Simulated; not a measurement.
# LaSi2Ga2, r2SCAN: a self-consistent calculation at fixed positions

Program: an electronic-structure code (development build), plane waves with its own PAW datasets. The cell is a known structure type with other elements put in, at an estimated volume. It was generated, and needn't be a real material.

## Input

Lengths are in Å, energies in eV and positions fractional. Keys for the starting density, mixing and convergence are left out.

```yaml
crystal:
  lattice:
    - [0.0, 4.296122, 0.0]
    - [4.296122, 0.0, 0.0]
    - [2.148061, 2.148061, -5.042025]
  atoms:
    - { symbol: La, position: [0.0, 0.0, 0.0] }
    - { symbol: Si, position: [0.39, 0.39, 0.22] }
    - { symbol: Si, position: [0.61, 0.61, 0.78] }
    - { symbol: Ga, position: [0.75, 0.25, 0.5] }
    - { symbol: Ga, position: [0.25, 0.75, 0.5] }
kpoints:
  mp_grid: { grid: [5, 5, 4], shift: [0.0, 0.0, 0.0] }
magnetization:
  spin_polarized: false
scf:
  occupations: { method: fermi_dirac, width: 0.0509 }
  lower_state_search: "off"
hamiltonian:
  pseudopotentials: { kind: paw }
  xc: r2scan
basis:
  ecutwfc: 500
```

## Result

- Free energy: -15124.7205 eV per cell, -3024.9441 eV per atom (its zero depends on the PAW datasets)
- Energy extrapolated to zero smearing: -15124.7090 eV per cell
- Valence electrons: 45
- k-points at the start of the run: 33
- Spin: not polarised

Electrons near each atom are the smooth valence density's integral over a sphere (radii in Å: La 1.40, Si 1.40, Ga 1.40). The spheres may overlap, only waves up to 11 Å⁻¹ are summed, and the values aren't ionic charges.

| Atom | Electrons |
|---|---|
| La 1 | 8.28 |
| Si 2 | 3.64 |
| Si 3 | 3.64 |
| Ga 4 | 12.25 |
| Ga 5 | 12.25 |

Long-wave Fourier components of the smooth valence density, as its integral over the cell times exp(-iG·r), in electrons:

| h k l | d, Å | Re | Im |
|---|---|---|---|
| 0 0 1 | 5.042 | -14.0 | 0.00 |
| 0 1 0 | 3.952 | 2.83 | 0.00 |
| 1 0 0 | 3.952 | 2.83 | 0.00 |
| 0 1 1 | 3.952 | 2.84 | 0.00 |
| 1 0 1 | 3.952 | 2.84 | 0.00 |
| 1 1 1 | 3.038 | -12.1 | 0.00 |
| 1 -1 0 | 3.038 | -12.1 | 0.00 |
| 0 1 -1 | 2.647 | 3.74 | 0.00 |
| 1 0 -1 | 2.647 | 3.74 | 0.00 |
| 0 1 2 | 2.647 | 3.75 | 0.00 |
| 1 0 2 | 2.647 | 3.75 | 0.00 |
| 1 1 0 | 2.602 | 20.0 | 0.00 |
| 1 -1 1 | 2.602 | 20.0 | 0.00 |
| 1 -1 -1 | 2.602 | 20.0 | 0.00 |

This state isn't known to be the ground state.
